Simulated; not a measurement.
# LiO3, LDA: a self-consistent calculation at fixed positions

Program: an electronic-structure code (development build), plane waves with its own PAW datasets. The system is an isolated atom, molecule or cluster in a periodic box.

## Input

Lengths are in Å, energies in eV and positions fractional. Keys for the starting density, mixing and convergence are left out.

```yaml
crystal:
  lattice:
    - [11.235573, 0.0, 0.0]
    - [0.0, 11.476881, 0.0]
    - [0.0, 0.0, 10.400334]
  atoms:
    - { symbol: Li, position: [0.472283856, 0.526751731, 0.563688184] }
    - { symbol: O, position: [0.525146839, 0.39538518, 0.562975351] }
    - { symbol: O, position: [0.403876913, 0.553386436, 0.436311816] }
    - { symbol: O, position: [0.596123087, 0.60461482, 0.552762856] }
kpoints:
  mp_grid: { grid: [1, 1, 1], shift: [0.0, 0.0, 0.0] }
magnetization:
  spin_polarized: false
scf:
  occupations: { method: fermi_dirac, width: 0.0892 }
  lower_state_search: "off"
hamiltonian:
  pseudopotentials: { kind: paw }
  xc: lda
basis:
  ecutwfc: 420
```

## Result

- Free energy: -1850.6162 eV per cell, -462.6540 eV per atom (its zero depends on the PAW datasets)
- Energy extrapolated to zero smearing: -1850.3754 eV per cell
- Valence electrons: 21
- k-points at the start of the run: 1
- Spin: not polarised

Electrons near each atom are the smooth valence density's integral over a sphere (radii in Å: Li 1.40, O 0.95). The spheres may overlap, only waves up to 11 Å⁻¹ are summed, and the values aren't ionic charges.

| Atom | Electrons |
|---|---|
| Li 1 | 6.17 |
| O 2 | 5.15 |
| O 3 | 5.17 |
| O 4 | 5.13 |

Long-wave Fourier components of the smooth valence density, as its integral over the cell times exp(-iG·r), in electrons:

| h k l | d, Å | Re | Im |
|---|---|---|---|
| 0 1 0 | 11.477 | -17.6 | 2.37 |
| 1 0 0 | 11.236 | -18.2 | 0.54 |
| 0 0 1 | 10.400 | -18.9 | 2.81 |
| 1 1 0 | 8.029 | 15.0 | -1.21 |
| 1 -1 0 | 8.029 | 15.5 | 1.56 |
| 0 1 1 | 7.707 | 16.6 | -4.21 |
| 0 1 -1 | 7.707 | 15.0 | -0.19 |
| 1 0 1 | 7.632 | 13.8 | -3.33 |
| 1 0 -1 | 7.632 | 18.9 | 2.22 |
| 1 1 1 | 6.355 | -12.1 | 2.44 |
| 1 1 -1 | 6.355 | -14.7 | -0.03 |
| 1 -1 1 | 6.355 | -11.1 | 1.46 |
| 1 -1 -1 | 6.355 | -17.0 | -4.25 |
| 0 2 0 | 5.738 | 9.36 | -4.19 |

This state isn't known to be the ground state.
